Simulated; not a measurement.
# TeNi3O6, PBEsol: a self-consistent calculation at fixed positions

Program: an electronic-structure code (development build), plane waves with its own PAW datasets. The cell is strained, with displaced atoms. It was generated, and needn't be a real material.

## Input

Lengths are in Å, energies in eV and positions fractional. Keys for the starting density, mixing and convergence are left out.

```yaml
crystal:
  lattice:
    - [2.4438, 4.340663, 0.032454]
    - [-2.564068, 4.4101, 0.038245]
    - [-2.529181, 1.529842, 4.479749]
  atoms:
    - { symbol: Te, position: [0.661448, 0.636637, 0.093617] }
    - { symbol: Ni, position: [0.50687, 0.020632, 0.513343] }
    - { symbol: Ni, position: [0.230485, 0.557166, 0.633705] }
    - { symbol: Ni, position: [0.05324, 0.006148, 0.003032] }
    - { symbol: O, position: [0.943022, 0.429652, 0.887106] }
    - { symbol: O, position: [0.583772, 0.083988, 0.825727] }
    - { symbol: O, position: [0.319604, 0.804557, 0.796531] }
    - { symbol: O, position: [0.419417, 0.808731, 0.291912] }
    - { symbol: O, position: [0.830509, 0.106319, 0.330671] }
    - { symbol: O, position: [0.059, 0.47015, 0.337655] }
kpoints:
  mp_grid: { grid: [5, 5, 4], shift: [0.5, 0.0, 0.0] }
magnetization:
  spin_polarized: false
scf:
  occupations: { method: fermi_dirac, width: 0.0155 }
  lower_state_search: "off"
hamiltonian:
  pseudopotentials: { kind: paw }
  xc: pbesol
basis:
  ecutwfc: 420
```

## Result

- Free energy: -27669.9029 eV per cell, -2766.9903 eV per atom (its zero depends on the PAW datasets)
- Energy extrapolated to zero smearing: -27669.8980 eV per cell
- Valence electrons: 106
- k-points at the start of the run: 51
- Spin: not polarised

Electrons near each atom are the smooth valence density's integral over a sphere (radii in Å: Te 1.40, Ni 1.38, O 0.95). The spheres may overlap, only waves up to 11 Å⁻¹ are summed, and the values aren't ionic charges.

| Atom | Electrons |
|---|---|
| Te 1 | 15.99 |
| Ni 2 | 18.16 |
| Ni 3 | 17.93 |
| Ni 4 | 18.72 |
| O 5 | 5.80 |
| O 6 | 5.85 |
| O 7 | 5.80 |
| O 8 | 5.86 |
| O 9 | 5.66 |
| O 10 | 5.71 |

Long-wave Fourier components of the smooth valence density, as its integral over the cell times exp(-iG·r), in electrons:

| h k l | d, Å | Re | Im |
|---|---|---|---|
| 0 0 1 | 4.465 | 0.78 | 4.93 |
| 0 1 1 | 4.191 | 3.76 | 0.44 |
| 1 1 0 | 4.138 | -2.81 | -4.02 |
| 1 0 0 | 4.097 | -3.91 | -9.86 |
| 1 1 1 | 3.689 | 3.57 | -26.4 |
| 0 1 0 | 3.659 | 10.7 | 11.3 |
| 1 0 -1 | 3.605 | 4.51 | 13.9 |
| 0 1 2 | 2.677 | 31.7 | 9.98 |
| 1 0 1 | 2.649 | 32.5 | 8.38 |
| 1 1 -1 | 2.638 | 32.2 | -24.0 |
| 1 2 1 | 2.550 | 30.8 | -9.90 |
| 1 -1 -1 | 2.503 | 33.0 | -0.92 |
| 2 1 0 | 2.490 | 30.6 | -9.81 |
| 1 1 2 | 2.301 | 2.94 | -6.04 |

This state isn't known to be the ground state.
